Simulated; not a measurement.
# Na6S8Sb2, r2SCAN: a self-consistent calculation at fixed positions

Program: an electronic-structure code (development build), plane waves with its own PAW datasets. The cell is a known structure type with other elements put in, at an estimated volume, with no exact symmetry. It was generated, and needn't be a real material.

## Input

Lengths are in Å, energies in eV and positions fractional. Keys for the starting density, mixing and convergence are left out.

```yaml
crystal:
  lattice:
    - [7.43769729, -0.10993347, 0.02949087]
    - [-0.10993347, 6.85097269, 0.11996038]
    - [0.03000196, 0.12204112, 7.50892809]
  atoms:
    - { symbol: Na, position: [0.009104, 0.50207, 0.066736] }
    - { symbol: Na, position: [0.498104, 0.047053, 0.952392] }
    - { symbol: Na, position: [0.484299, 0.007964, 0.488511] }
    - { symbol: Na, position: [0.012724, 0.523289, 0.550186] }
    - { symbol: Na, position: [0.036319, 0.051745, 0.500031] }
    - { symbol: Na, position: [0.519254, 0.473488, 0.996526] }
    - { symbol: S, position: [0.186588, 0.179938, 0.188974] }
    - { symbol: S, position: [0.134178, 0.785115, 0.820411] }
    - { symbol: S, position: [0.787514, 0.807497, 0.210474] }
    - { symbol: S, position: [0.852869, 0.228474, 0.800074] }
    - { symbol: S, position: [0.724939, 0.294295, 0.354145] }
    - { symbol: S, position: [0.687325, 0.664422, 0.703777] }
    - { symbol: S, position: [0.288834, 0.650815, 0.311362] }
    - { symbol: S, position: [0.361309, 0.303841, 0.710138] }
    - { symbol: Sb, position: [0.950051, 0.032644, 0.000114] }
    - { symbol: Sb, position: [0.514567, 0.497132, 0.504303] }
kpoints:
  mp_grid: { grid: [3, 3, 3], shift: [0.5, 0.0, 0.5] }
magnetization:
  spin_polarized: false
scf:
  occupations: { method: methfessel_paxton, width: 0.0278 }
  lower_state_search: "off"
hamiltonian:
  pseudopotentials: { kind: paw }
  xc: r2scan
basis:
  ecutwfc: 500
```

## Result

- Free energy: -29188.7999 eV per cell, -1824.3000 eV per atom (its zero depends on the PAW datasets)
- Energy extrapolated to zero smearing: -29188.7999 eV per cell
- Valence electrons: 132
- k-points at the start of the run: 14
- Spin: not polarised

Electrons near each atom are the smooth valence density's integral over a sphere (radii in Å: Na 1.40, S 1.32, Sb 1.40). The spheres may overlap, only waves up to 11 Å⁻¹ are summed, and the values aren't ionic charges.

| Atom | Electrons |
|---|---|
| Na 1 | 8.28 |
| Na 2 | 8.18 |
| Na 3 | 8.21 |
| Na 4 | 8.24 |
| Na 5 | 8.22 |
| Na 6 | 8.21 |
| S 7 | 5.29 |
| S 8 | 5.22 |
| S 9 | 5.22 |
| S 10 | 5.52 |
| S 11 | 5.30 |
| S 12 | 5.37 |
| S 13 | 5.23 |
| S 14 | 5.45 |
| Sb 15 | 13.27 |
| Sb 16 | 13.30 |

Long-wave Fourier components of the smooth valence density, as the integral over the cell of the density times exp(-iG·r), in electrons:

| h k l | d, Å | Re | Im |
|---|---|---|---|
| 0 0 1 | 7.505 | -1.51 | 2.49 |
| 1 0 0 | 7.435 | 1.80 | 3.74 |
| 0 1 0 | 6.846 | -3.87 | -9.38 |
| 1 0 1 | 5.305 | 12.3 | 0.51 |
| 1 0 -1 | 5.259 | 14.7 | 7.11 |
| 0 1 1 | 5.146 | 14.0 | -2.75 |
| 1 -1 0 | 5.116 | 11.7 | -1.45 |
| 0 1 -1 | 4.974 | 11.1 | -2.22 |
| 1 1 0 | 4.960 | 12.2 | 1.38 |
| 1 -1 -1 | 4.266 | -4.23 | 3.44 |
| 1 1 1 | 4.197 | -0.88 | 7.86 |
| 1 -1 1 | 4.190 | 6.04 | 3.45 |
| 1 1 -1 | 4.081 | 0.70 | 5.72 |
| 0 0 2 | 3.753 | 37.6 | -1.84 |

This state isn't known to be the ground state.
